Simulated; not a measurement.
# ZrTe4Lu2Cs2, a composed functional: a self-consistent calculation at fixed positions

Program: an electronic-structure code (development build), plane waves with its own PAW datasets. The cell is a known structure type with other elements put in, then strained and with its atoms displaced. It was generated, and needn't be a real material.

## Input

Lengths are in Å, energies in eV and positions fractional. Keys for the starting density, mixing and convergence are left out.

```yaml
crystal:
  lattice:
    - [6.748061, -0.008185, 0.170198]
    - [3.383566, -7.795835, 0.313412]
    - [-0.170459, 0.196274, -6.673165]
  atoms:
    - { symbol: Zr, position: [0.034405, 0.98092, 0.972998] }
    - { symbol: Te, position: [0.175085, 0.224483, 0.185821] }
    - { symbol: Te, position: [0.903884, 0.738398, 0.246857] }
    - { symbol: Te, position: [0.365871, 0.814387, 0.700217] }
    - { symbol: Te, position: [0.654064, 0.20055, 0.752923] }
    - { symbol: Lu, position: [0.012149, 0.999755, 0.515271] }
    - { symbol: Lu, position: [0.438204, 0.995817, 0.975131] }
    - { symbol: Cs, position: [0.481712, 0.459928, 0.279584] }
    - { symbol: Cs, position: [0.045859, 0.501507, 0.691405] }
kpoints:
  mp_grid: { grid: [3, 3, 3], shift: [0.5, 0.0, 0.5] }
magnetization:
  spin_polarized: false
scf:
  occupations: { method: fermi_dirac }
  lower_state_search: "off"
hamiltonian:
  pseudopotentials: { kind: paw }
  xc: { exchange: r2scan, correlation: pbe }
basis:
  ecutwfc: 500
```

## Result

- Free energy: -73031.6129 eV per cell, -8114.6237 eV per atom (its zero depends on the PAW datasets)
- Energy extrapolated to zero smearing: -73031.4887 eV per cell
- Valence electrons: 144
- k-points at the start of the run: 14
- Spin: not polarised

Electrons near each atom are the smooth valence density's integral over a sphere (radii in Å: Zr 1.40, Te 1.40, Lu 1.40, Cs 1.40). The spheres may overlap, only waves up to 11 Å⁻¹ are summed, and the values aren't ionic charges.

| Atom | Electrons |
|---|---|
| Zr 1 | 10.13 |
| Te 2 | 14.39 |
| Te 3 | 14.14 |
| Te 4 | 14.52 |
| Te 5 | 14.24 |
| Lu 6 | 22.97 |
| Lu 7 | 23.33 |
| Cs 8 | 6.71 |
| Cs 9 | 6.70 |

Long-wave Fourier components of the smooth valence density, as its integral over the cell times exp(-iG·r), in electrons:

| h k l | d, Å | Re | Im |
|---|---|---|---|
| 0 1 0 | 7.782 | 54.1 | -0.15 |
| 0 0 1 | 6.658 | 7.86 | 7.54 |
| 1 1 0 | 6.186 | 5.89 | -6.31 |
| 1 0 0 | 6.186 | 11.6 | -18.5 |
| 0 1 -1 | 5.212 | 10.8 | -22.3 |
| 0 1 1 | 4.919 | 11.5 | 7.95 |
| 1 1 -1 | 4.699 | -41.7 | -28.7 |
| 1 0 -1 | 4.585 | -25.1 | 11.5 |
| 1 0 1 | 4.480 | -29.1 | -28.5 |
| 1 1 1 | 4.382 | -29.3 | 12.9 |
| 1 2 0 | 4.112 | 16.4 | -17.5 |
| 1 -1 0 | 4.111 | 3.53 | -17.0 |
| 0 2 0 | 3.891 | 15.5 | 1.36 |
| 1 2 -1 | 3.626 | -39.1 | -46.4 |

This state isn't known to be the ground state.
